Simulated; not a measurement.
# UO2F2, HSE06: a self-consistent calculation at fixed positions

Program: an electronic-structure code (development build), plane waves with its own PAW datasets. The cell matches entry 9009152 of the Crystallography Open Database, at 1.000 times its volume per atom.

## Input

Lengths are in Å, energies in eV and positions fractional. Keys for the starting density, mixing and convergence are left out.

```yaml
crystal:
  lattice:
    - [2.103, 1.21417, 5.23067]
    - [-2.103, 1.21417, 5.23067]
    - [0.0, -2.42834, 5.23067]
  atoms:
    - { symbol: U, position: [0.0, 0.0, 0.0] }
    - { symbol: O, position: [0.122, 0.122, 0.122] }
    - { symbol: O, position: [0.878, 0.878, 0.878] }
    - { symbol: F, position: [0.294, 0.294, 0.294] }
    - { symbol: F, position: [0.706, 0.706, 0.706] }
kpoints:
  mp_grid: { grid: [3, 3, 3], shift: [0, 0, 0] }
magnetization:
  spin_polarized: false
scf:
  occupations: { method: fermi_dirac }
hamiltonian:
  pseudopotentials: { kind: paw }
  xc: hse06
basis:
  ecutwfc: 420
```

## Result

The hybrid ran on the mesh above. Its free energy and density were then corrected to a 5×5×5 mesh, by adding the change that a PBE run showed between the two meshes.

- Free energy: -16844.8318 eV per cell, -3368.9664 eV per atom (its zero depends on the PAW datasets)
- Valence electrons: 40
- k-points at the start of the run: 6
- Spin: not polarised

Electrons near each atom are the smooth valence density's integral over a sphere (radii in Å: U 1.40, O 0.95, F 0.96). The spheres may overlap, only waves up to 11 Å⁻¹ are summed, and the values aren't ionic charges.

| Atom | Electrons |
|---|---|
| U 1 | 11.20 |
| O 2 | 5.63 |
| O 3 | 5.63 |
| F 4 | 6.73 |
| F 5 | 6.73 |

Long-wave Fourier components of the smooth valence density, as the integral over the cell of the density times exp(-iG·r), in electrons:

| h k l | d, Å | Re | Im |
|---|---|---|---|
| 1 1 1 | 5.231 | 11.7 | 0.00 |
| 1 0 0 | 3.548 | 10.6 | 0.00 |
| 0 0 1 | 3.548 | 10.6 | 0.00 |
| 0 1 0 | 3.548 | 10.6 | 0.00 |
| 1 0 1 | 3.304 | -3.23 | 0.00 |
| 0 1 1 | 3.304 | -3.23 | 0.00 |
| 1 1 0 | 3.304 | -3.23 | 0.00 |
| 2 1 1 | 2.669 | 0.76 | 0.00 |
| 1 1 2 | 2.669 | 0.76 | 0.00 |
| 1 2 1 | 2.669 | 0.76 | 0.00 |
| 2 2 2 | 2.615 | 3.79 | 0.00 |
| 2 1 2 | 2.378 | -11.8 | 0.00 |
| 1 2 2 | 2.378 | -11.8 | 0.00 |
| 2 2 1 | 2.378 | -11.8 | 0.00 |

This state isn't known to be the ground state.
